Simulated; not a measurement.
# Hf2Zn4, PBE with spin-orbit coupling: a self-consistent calculation at fixed positions

Program: an electronic-structure code (development build), plane waves with its own PAW datasets. The cell is strained, with displaced atoms. It was generated, and needn't be a real material.

## Input

Lengths are in Å, energies in eV and positions fractional. Keys for the starting density, mixing and convergence are left out.

```yaml
crystal:
  lattice:
    - [-0.093836, 3.792078, 3.780344]
    - [3.63824, 0.079642, 3.606866]
    - [3.634015, 3.614375, 0.083866]
  atoms:
    - { symbol: Hf, position: [0.010594, 0.994046, 0.03709] }
    - { symbol: Hf, position: [0.225919, 0.258795, 0.238867] }
    - { symbol: Zn, position: [0.600208, 0.650887, 0.63401] }
    - { symbol: Zn, position: [0.160179, 0.594525, 0.629122] }
    - { symbol: Zn, position: [0.633848, 0.598388, 0.149013] }
    - { symbol: Zn, position: [0.616201, 0.111607, 0.641644] }
kpoints:
  mp_grid: { grid: [4, 4, 4], shift: [0.5, 0.5, 0.0] }
magnetization:
  noncollinear: true
  spin_orbit: true
scf:
  occupations: { method: gaussian, width: 0.0475 }
hamiltonian:
  pseudopotentials: { kind: paw_fr }
  xc: pbe
basis:
  ecutwfc: 420
```

## Result

- Free energy: -44757.0894 eV per cell, -7459.5149 eV per atom (its zero depends on the PAW datasets)
- Energy extrapolated to zero smearing: -44757.0855 eV per cell
- Valence electrons: 100
- k-points at the start of the run: 32
- Spin: spinor wavefunctions, with every site's spin moment under 0.01 μB

Electrons near each atom are the smooth valence density's integral over a sphere (radii in Å: Hf 1.40, Zn 1.40). The spheres may overlap, only waves up to 11 Å⁻¹ are summed, and the values aren't ionic charges.

| Atom | Electrons |
|---|---|
| Hf 1 | 23.94 |
| Hf 2 | 23.97 |
| Zn 3 | 11.55 |
| Zn 4 | 11.58 |
| Zn 5 | 11.60 |
| Zn 6 | 11.58 |

Long-wave Fourier components of the smooth valence density, as its integral over the cell times exp(-iG·r), in electrons:

| h k l | d, Å | Re | Im |
|---|---|---|---|
| 1 0 0 | 4.404 | 7.43 | -10.7 |
| 1 1 1 | 4.258 | 2.72 | 1.13 |
| 0 1 0 | 4.134 | 5.14 | -7.04 |
| 0 0 1 | 4.128 | 7.89 | -11.2 |
| 0 1 1 | 3.681 | -0.85 | -3.79 |
| 1 0 1 | 3.656 | 4.29 | -10.5 |
| 1 1 0 | 3.644 | 0.02 | -2.47 |
| 2 1 1 | 2.676 | 30.5 | 1.20 |
| 1 -1 0 | 2.628 | 31.1 | 5.68 |
| 1 0 -1 | 2.620 | 31.0 | 7.53 |
| 1 1 2 | 2.562 | 28.6 | -2.51 |
| 1 2 1 | 2.561 | 30.4 | 1.11 |
| 0 1 -1 | 2.495 | 29.7 | -0.81 |
| 2 0 1 | 2.270 | 17.0 | 17.7 |

A later search on this cell and these settings reached a state 3.0 meV per atom lower, so the state above isn't the ground state.
